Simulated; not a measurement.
# Li3CaB2, a composed functional: a self-consistent calculation at fixed positions

Program: an electronic-structure code (development build), plane waves with its own PAW datasets. The cell is a known structure type with other elements put in, at an estimated volume, with no exact symmetry. It was generated, and needn't be a real material.

## Input

Lengths are in Å, energies in eV and positions fractional. Keys for the starting density, mixing and convergence are left out.

```yaml
crystal:
  lattice:
    - [5.49585102, -0.02836458, -0.01163119]
    - [-2.77249019, 4.75357063, -0.00158575]
    - [-0.00611605, -0.0044943, 2.88827715]
  atoms:
    - { symbol: Li, position: [0.494985, 0.000786, 0.981176] }
    - { symbol: Li, position: [0.482869, 0.486065, 0.040794] }
    - { symbol: Li, position: [0.982343, 0.490491, 0.990809] }
    - { symbol: Ca, position: [0.989528, 0.999021, 0.486168] }
    - { symbol: B, position: [0.339551, 0.679844, 0.482695] }
    - { symbol: B, position: [0.661724, 0.327206, 0.470004] }
kpoints:
  mp_grid: { grid: [4, 4, 6], shift: [0.0, 0.5, 0.0] }
magnetization:
  spin_polarized: false
scf:
  occupations: { method: cold, width: 0.0842 }
  lower_state_search: "off"
hamiltonian:
  pseudopotentials: { kind: paw }
  xc: { exchange: { rpbe: 0.51, rpw86: 0.49 }, correlation: pbesol }
basis:
  ecutwfc: 420
```

## Result

- Free energy: -2762.4651 eV per cell, -460.4108 eV per atom (its zero depends on the PAW datasets)
- Energy extrapolated to zero smearing: -2762.4647 eV per cell
- Valence electrons: 25
- k-points at the start of the run: 48
- Spin: not polarised

Electrons near each atom are the smooth valence density's integral over a sphere (radii in Å: Li 1.40, Ca 1.40, B 1.15). The spheres may overlap, only waves up to 11 Å⁻¹ are summed, and the values aren't ionic charges.

| Atom | Electrons |
|---|---|
| Li 1 | 3.54 |
| Li 2 | 3.44 |
| Li 3 | 3.43 |
| Ca 4 | 8.54 |
| B 5 | 2.42 |
| B 6 | 2.46 |

Long-wave Fourier components of the smooth valence density, as its integral over the cell times exp(-iG·r), in electrons:

| h k l | d, Å | Re | Im |
|---|---|---|---|
| 1 -1 0 | 4.776 | 2.69 | 0.24 |
| 0 1 0 | 4.739 | 3.04 | -0.28 |
| 1 0 0 | 4.733 | 2.63 | 0.45 |
| 0 0 1 | 2.888 | -2.58 | -1.04 |
| 1 -2 0 | 2.751 | 5.63 | 0.40 |
| 2 -1 0 | 2.748 | 5.58 | 0.26 |
| 1 1 0 | 2.727 | 5.53 | 0.29 |
| 1 -1 -1 | 2.474 | -5.55 | 0.62 |
| 1 0 -1 | 2.471 | -5.50 | -0.42 |
| 0 1 -1 | 2.470 | -5.51 | -0.56 |
| 1 -1 1 | 2.469 | -5.60 | -1.39 |
| 0 1 1 | 2.463 | -5.69 | -0.04 |
| 1 0 1 | 2.460 | -5.40 | -0.28 |
| 2 -2 0 | 2.388 | 8.68 | 0.87 |

This state isn't known to be the ground state.
